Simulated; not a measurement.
# AsHo, r2SCAN: a self-consistent calculation at fixed positions

Program: an electronic-structure code (development build), plane waves with its own PAW datasets. The cell is a known structure type with other elements put in, at an estimated volume. It was generated, and needn't be a real material.

## Input

Lengths are in Å, energies in eV and positions fractional. Keys for the starting density, mixing and convergence are left out.

```yaml
crystal:
  lattice:
    - [0.0, 2.741387, 2.741387]
    - [2.741387, 0.0, 2.741387]
    - [2.741387, 2.741387, 0.0]
  atoms:
    - { symbol: As, position: [0.5, 0.5, 0.5] }
    - { symbol: Ho, position: [0.0, 0.0, 0.0] }
kpoints:
  mp_grid: { grid: [6, 6, 6], shift: [0.0, 0.0, 0.0] }
magnetization:
  spin_polarized: false
scf:
  occupations: { method: fermi_dirac }
  lower_state_search: standard
hamiltonian:
  pseudopotentials: { kind: paw }
  xc: r2scan
basis:
  ecutwfc: 500
```

## Result

- Free energy: -16195.2715 eV per cell, -8097.6358 eV per atom (its zero depends on the PAW datasets)
- Energy extrapolated to zero smearing: -16195.0988 eV per cell
- Valence electrons: 36
- k-points at the start of the run: 112 (the crystal's symmetry wasn't imposed)
- Spin: not polarised

Electrons near each atom are the smooth valence density's integral over a sphere (radii in Å: As 1.40, Ho 1.40). The spheres may overlap, only waves up to 11 Å⁻¹ are summed, and the values aren't ionic charges.

| Atom | Electrons |
|---|---|
| As 1 | 14.49 |
| Ho 2 | 19.09 |

Long-wave Fourier components of the smooth valence density, as its integral over the cell times exp(-iG·r), in electrons:

| h k l | d, Å | Re | Im |
|---|---|---|---|
| 0 1 0 | 3.166 | 3.49 | 0.00 |
| 1 0 0 | 3.166 | 3.50 | 0.00 |
| 1 1 1 | 3.166 | 3.50 | 0.00 |
| 0 0 1 | 3.166 | 3.50 | 0.00 |
| 0 1 1 | 2.741 | 22.2 | 0.00 |
| 1 0 1 | 2.741 | 22.2 | 0.00 |
| 1 1 0 | 2.741 | 22.2 | 0.00 |
| 1 1 2 | 1.938 | 15.9 | 0.00 |
| 1 -1 0 | 1.938 | 15.9 | 0.00 |
| 0 1 -1 | 1.938 | 15.9 | 0.00 |
| 1 0 -1 | 1.938 | 15.9 | 0.00 |
| 1 2 1 | 1.938 | 15.9 | 0.00 |
| 2 1 1 | 1.938 | 15.9 | 0.00 |
| 1 2 2 | 1.653 | 1.43 | 0.00 |

This state isn't known to be the ground state.
